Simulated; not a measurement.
# Ti2SnGeEr2, PBE: a self-consistent calculation at fixed positions

Program: an electronic-structure code (development build), plane waves with its own PAW datasets. The cell is a crystal's, with a point defect. It was generated, and needn't be a real material.

## Input

Lengths are in Å, energies in eV and positions fractional. Keys for the starting density, mixing and convergence are left out.

```yaml
crystal:
  lattice:
    - [4.110021, 0.019851, 0.006606]
    - [0.019851, 4.134948, 0.042639]
    - [0.012423, 0.080192, 7.811509]
  atoms:
    - { symbol: Ti, position: [0.828137, 0.248808, 0.963692] }
    - { symbol: Ti, position: [0.315528, 0.75244, 0.991629] }
    - { symbol: Sn, position: [0.298267, 0.283427, 0.261536] }
    - { symbol: Ge, position: [0.745047, 0.763297, 0.692063] }
    - { symbol: Er, position: [0.270723, 0.27833, 0.676165] }
    - { symbol: Er, position: [0.693692, 0.766773, 0.370182] }
kpoints:
  mp_grid: { grid: [5, 4, 3], shift: [0.0, 0.0, 0.0] }
magnetization:
  spin_polarized: false
scf:
  occupations: { method: fermi_dirac }
  lower_state_search: "off"
hamiltonian:
  pseudopotentials: { kind: paw }
  xc: pbe
basis:
  ecutwfc: 420
```

## Result

- Free energy: -39491.8629 eV per cell, -6581.9772 eV per atom (its zero depends on the PAW datasets)
- Energy extrapolated to zero smearing: -39491.2690 eV per cell
- Valence electrons: 96
- k-points at the start of the run: 31
- Spin: not polarised

Electrons near each atom are the smooth valence density's integral over a sphere (radii in Å: Ti 1.40, Sn 1.40, Ge 1.40, Er 1.40). The spheres may overlap, only waves up to 11 Å⁻¹ are summed, and the values aren't ionic charges.

| Atom | Electrons |
|---|---|
| Ti 1 | 10.75 |
| Ti 2 | 10.73 |
| Sn 3 | 12.52 |
| Ge 4 | 13.17 |
| Er 5 | 20.10 |
| Er 6 | 20.20 |

Long-wave Fourier components of the smooth valence density, as its integral over the cell times exp(-iG·r), in electrons:

| h k l | d, Å | Re | Im |
|---|---|---|---|
| 0 0 1 | 7.810 | -6.99 | 6.00 |
| 0 1 0 | 4.134 | -2.25 | 1.42 |
| 1 0 0 | 4.110 | -11.0 | 0.28 |
| 0 0 2 | 3.905 | -12.8 | 2.11 |
| 0 1 1 | 3.685 | 8.42 | -7.91 |
| 1 0 1 | 3.642 | 10.8 | -1.46 |
| 1 0 -1 | 3.632 | 0.49 | -12.4 |
| 0 1 -1 | 3.623 | -8.14 | -5.91 |
| 1 1 0 | 2.929 | -31.3 | -0.97 |
| 1 -1 0 | 2.901 | 31.6 | 13.4 |
| 0 1 2 | 2.868 | -12.7 | 11.5 |
| 1 0 2 | 2.835 | -14.7 | 4.61 |
| 1 0 -2 | 2.827 | 22.9 | 9.49 |
| 0 1 -2 | 2.810 | 17.6 | 5.81 |

This state isn't known to be the ground state.
